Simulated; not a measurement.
# Si4Ca2Be4, a composed functional: a self-consistent calculation at fixed positions

Program: an electronic-structure code (development build), plane waves with its own PAW datasets. The cell is a known structure type with other elements put in, then strained and with its atoms displaced. It was generated, and needn't be a real material.

## Input

Lengths are in Å, energies in eV and positions fractional. Keys for the starting density, mixing and convergence are left out.

```yaml
crystal:
  lattice:
    - [3.941714, -0.086492, 0.008603]
    - [-0.086492, 3.923699, 0.014258]
    - [0.021228, 0.035183, 9.684883]
  atoms:
    - { symbol: Si, position: [0.264683, 0.252667, 0.373817] }
    - { symbol: Si, position: [0.757374, 0.748927, 0.634301] }
    - { symbol: Ca, position: [0.240921, 0.260628, 0.748698] }
    - { symbol: Ca, position: [0.760145, 0.757525, 0.254448] }
    - { symbol: Be, position: [0.243297, 0.247344, 0.103457] }
    - { symbol: Be, position: [0.76188, 0.739934, 0.892286] }
    - { symbol: Si, position: [0.762714, 0.263881, 0.003469] }
    - { symbol: Si, position: [0.253548, 0.756445, 0.997736] }
    - { symbol: Be, position: [0.75215, 0.24799, 0.505457] }
    - { symbol: Be, position: [0.246977, 0.757714, 0.500711] }
kpoints:
  mp_grid: { grid: [5, 5, 2], shift: [0.5, 0.0, 0.0] }
magnetization:
  spin_polarized: false
scf:
  occupations: { method: fermi_dirac }
  lower_state_search: "off"
hamiltonian:
  pseudopotentials: { kind: paw }
  xc: { exchange: { b88: 0.82, rpw86: 0.18 }, correlation: lyp }
basis:
  ecutwfc: 420
```

## Result

- Free energy: -6588.4633 eV per cell, -658.8463 eV per atom (its zero depends on the PAW datasets)
- Energy extrapolated to zero smearing: -6588.4230 eV per cell
- Valence electrons: 44
- k-points at the start of the run: 26
- Spin: not polarised

Electrons near each atom are the smooth valence density's integral over a sphere (radii in Å: Si 1.40, Ca 1.40, Be 1.31). The spheres may overlap, only waves up to 11 Å⁻¹ are summed, and the values aren't ionic charges.

| Atom | Electrons |
|---|---|
| Si 1 | 3.50 |
| Si 2 | 3.51 |
| Ca 3 | 8.58 |
| Ca 4 | 8.55 |
| Be 5 | 2.35 |
| Be 6 | 2.34 |
| Si 7 | 3.65 |
| Si 8 | 3.64 |
| Be 9 | 2.00 |
| Be 10 | 2.00 |

Long-wave Fourier components of the smooth valence density, as its integral over the cell times exp(-iG·r), in electrons:

| h k l | d, Å | Re | Im |
|---|---|---|---|
| 0 0 1 | 9.685 | 1.15 | 0.21 |
| 0 0 2 | 4.842 | -7.50 | 0.20 |
| 1 0 0 | 3.939 | 1.04 | -0.01 |
| 0 1 0 | 3.921 | -0.27 | 0.00 |
| 1 0 1 | 3.655 | 9.49 | 0.07 |
| 0 1 1 | 3.644 | 9.00 | -0.86 |
| 1 0 -1 | 3.643 | -9.03 | -0.25 |
| 0 1 -1 | 3.625 | -9.30 | 0.71 |
| 0 0 3 | 3.228 | 3.45 | -0.17 |
| 1 0 2 | 3.062 | 0.21 | -0.30 |
| 0 1 2 | 3.058 | 0.63 | -0.21 |
| 1 0 -2 | 3.049 | -1.36 | -0.01 |
| 0 1 -2 | 3.036 | -0.43 | -0.10 |
| 1 -1 0 | 2.842 | 10.6 | 0.30 |

This state isn't known to be the ground state.
